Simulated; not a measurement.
# Al8N9, r2SCAN: a self-consistent calculation at fixed positions

Program: an electronic-structure code (development build), plane waves with its own PAW datasets. The cell is a slab in vacuum. It was generated, and needn't be a real material.

## Input

Lengths are in Å, energies in eV and positions fractional. Keys for the starting density, mixing and convergence are left out.

```yaml
crystal:
  lattice:
    - [9.45147232, 0.0, 0.0]
    - [-4.72573616, 8.18521513, 0.0]
    - [0.0, 0.0, 12.0]
  atoms:
    - { symbol: Al, position: [0.0, 0.333333333, 0.5] }
    - { symbol: Al, position: [0.0, 0.666666667, 0.5] }
    - { symbol: Al, position: [0.333333333, 0.0, 0.5] }
    - { symbol: Al, position: [0.333333333, 0.333333333, 0.5] }
    - { symbol: Al, position: [0.333333333, 0.666666667, 0.5] }
    - { symbol: Al, position: [0.666666667, 0.0, 0.5] }
    - { symbol: Al, position: [0.666666667, 0.333333333, 0.5] }
    - { symbol: Al, position: [0.666666667, 0.666666667, 0.5] }
    - { symbol: "N", position: [0.111111111, 0.222222222, 0.5], spin: 0.6667 }
    - { symbol: "N", position: [0.111111111, 0.555555556, 0.5] }
    - { symbol: "N", position: [0.111111111, 0.888888889, 0.5], spin: 0.6667 }
    - { symbol: "N", position: [0.444444444, 0.222222222, 0.5] }
    - { symbol: "N", position: [0.444444444, 0.555555556, 0.5] }
    - { symbol: "N", position: [0.444444444, 0.888888889, 0.5] }
    - { symbol: "N", position: [0.777777778, 0.222222222, 0.5] }
    - { symbol: "N", position: [0.777777778, 0.555555556, 0.5] }
    - { symbol: "N", position: [0.777777778, 0.888888889, 0.5], spin: 0.6667 }
kpoints:
  mp_grid: { grid: [3, 3, 1], shift: [0.0, 0.0, 0.0] }
magnetization:
  spin_polarized: true
scf:
  occupations: { method: gaussian, width: 0.0758 }
hamiltonian:
  pseudopotentials: { kind: paw }
  xc: r2scan
basis:
  ecutwfc: 500
total_charge: -1
```

## Result

- Free energy: -7796.7089 eV per cell, -458.6299 eV per atom (its zero depends on the PAW datasets)
- Energy extrapolated to zero smearing: -7796.7089 eV per cell
- Valence electrons: 70
- k-points at the start of the run: 3
- Spin: collinear
- Total spin moment of the cell: about 2.0 μB

Electrons near each atom are the smooth valence density's integral over a sphere (radii in Å: Al 1.40, N 1.02). The spheres may overlap, only waves up to 11 Å⁻¹ are summed, and the values aren't ionic charges. The spin moments are the program's own, from other spheres that don't overlap.

| Atom | Electrons | Spin moment, μB |
|---|---|---|
| Al 1 | 3.28 | 0.00 |
| Al 2 | 3.28 | 0.00 |
| Al 3 | 3.28 | 0.00 |
| Al 4 | 3.28 | 0.00 |
| Al 5 | 3.28 | 0.00 |
| Al 6 | 3.28 | 0.00 |
| Al 7 | 3.31 | 0.00 |
| Al 8 | 3.28 | 0.00 |
| N 9 | 4.79 | 0.46 |
| N 10 | 5.11 | 0.04 |
| N 11 | 4.79 | 0.46 |
| N 12 | 5.12 | -0.01 |
| N 13 | 5.11 | 0.04 |
| N 14 | 5.11 | 0.04 |
| N 15 | 5.12 | -0.01 |
| N 16 | 5.12 | -0.01 |
| N 17 | 4.79 | 0.46 |

Long-wave Fourier components of the smooth valence density, as its integral over the cell times exp(-iG·r), in electrons:

| h k l | d, Å | Re | Im |
|---|---|---|---|
| 0 0 1 | 12.000 | -66.6 | 0.00 |
| 0 1 0 | 8.185 | -2.03 | -0.01 |
| 1 0 0 | 8.185 | -2.03 | 0.01 |
| 1 -1 0 | 8.185 | -2.03 | -0.01 |
| 1 0 1 | 6.762 | 1.91 | -0.02 |
| 1 0 -1 | 6.762 | 1.91 | -0.02 |
| 1 -1 1 | 6.762 | 1.91 | 0.02 |
| 1 -1 -1 | 6.762 | 1.91 | 0.02 |
| 0 1 1 | 6.762 | 1.91 | 0.02 |
| 0 1 -1 | 6.762 | 1.91 | 0.02 |
| 0 0 2 | 6.000 | 57.8 | 0.00 |
| 0 1 2 | 4.839 | -1.59 | -0.04 |
| 0 1 -2 | 4.839 | -1.59 | -0.04 |
| 1 0 2 | 4.839 | -1.59 | 0.04 |

This state isn't known to be the ground state.
